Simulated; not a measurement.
# CeCu2Si2, PBE +U: a self-consistent calculation at fixed positions

Program: an electronic-structure code (development build), plane waves with its own PAW datasets. The cell matches entry 4500157 of the Crystallography Open Database, at 0.966 times its volume per atom.

## Input

Lengths are in Å, energies in eV and positions fractional. Keys for the starting density, mixing and convergence are left out.

```yaml
crystal:
  lattice:
    - [-2.02282384, 2.02282384, 4.898872]
    - [2.02282384, -2.02282384, 4.898872]
    - [2.02282384, 2.02282384, -4.898872]
  atoms:
    - { symbol: Ce, position: [0.0, 0.0, 0.0] }
    - { symbol: Cu, position: [0.75, 0.25, 0.5] }
    - { symbol: Cu, position: [0.25, 0.75, 0.5] }
    - { symbol: Si, position: [0.37939, 0.37939, 0.0] }
    - { symbol: Si, position: [0.62061, 0.62061, 0.0] }
kpoints:
  mp_grid: { grid: [5, 5, 6], shift: [0.0, 0.0, 0.5] }
magnetization:
  spin_polarized: true
scf:
  occupations: { method: gaussian, width: 0.0184 }
hamiltonian:
  pseudopotentials: { kind: paw }
  xc: pbe
  hubbard:
    projectors: all-electron-ortho-atomic
    sites:
      - { species: Ce, l: f, u_eff: 3.19 }
      - { species: Cu, l: d, u_eff: 5.1 }
basis:
  ecutwfc: 420
```

## Result

- Free energy: -21098.3923 eV per cell, -4219.6785 eV per atom (its zero depends on the PAW datasets)
- Energy extrapolated to zero smearing: -21098.3922 eV per cell
- Valence electrons: 58
- k-points at the start of the run: 45
- Spin: collinear
- Total spin moment of the cell: about 1.0 μB

Electrons near each atom are the smooth valence density's integral over a sphere (radii in Å: Ce 1.40, Cu 1.40, Si 1.40). The spheres may overlap, only waves up to 11 Å⁻¹ are summed, and the values aren't ionic charges. The spin moments are the program's own, from other spheres that don't overlap.

| Atom | Electrons | Spin moment, μB |
|---|---|---|
| Ce 1 | 9.37 | 0.93 |
| Cu 2 | 18.84 | 0.00 |
| Cu 3 | 18.84 | 0.00 |
| Si 4 | 3.59 | 0.00 |
| Si 5 | 3.59 | 0.00 |

Long-wave Fourier components of the smooth valence density, as its integral over the cell times exp(-iG·r), in electrons:

| h k l | d, Å | Re | Im |
|---|---|---|---|
| 1 1 -1 | 4.899 | -25.7 | 0.00 |
| 0 1 0 | 3.739 | 3.66 | 0.00 |
| 0 1 -1 | 3.739 | 3.66 | 0.00 |
| 1 0 0 | 3.739 | 3.66 | 0.00 |
| 1 0 -1 | 3.739 | 3.66 | 0.00 |
| 0 0 1 | 2.861 | -22.6 | 0.00 |
| 1 -1 0 | 2.861 | -22.6 | 0.00 |
| 1 2 -2 | 2.541 | 4.01 | 0.00 |
| 1 2 -1 | 2.541 | 4.01 | 0.00 |
| 2 1 -2 | 2.541 | 4.01 | 0.00 |
| 2 1 -1 | 2.541 | 4.01 | 0.00 |
| 0 2 -1 | 2.470 | 29.5 | 0.00 |
| 1 1 0 | 2.470 | 29.5 | 0.00 |
| 1 1 -2 | 2.470 | 29.5 | 0.00 |

This state isn't known to be the ground state. An open f shell has many self-consistent states, and a run often ends in a higher one.
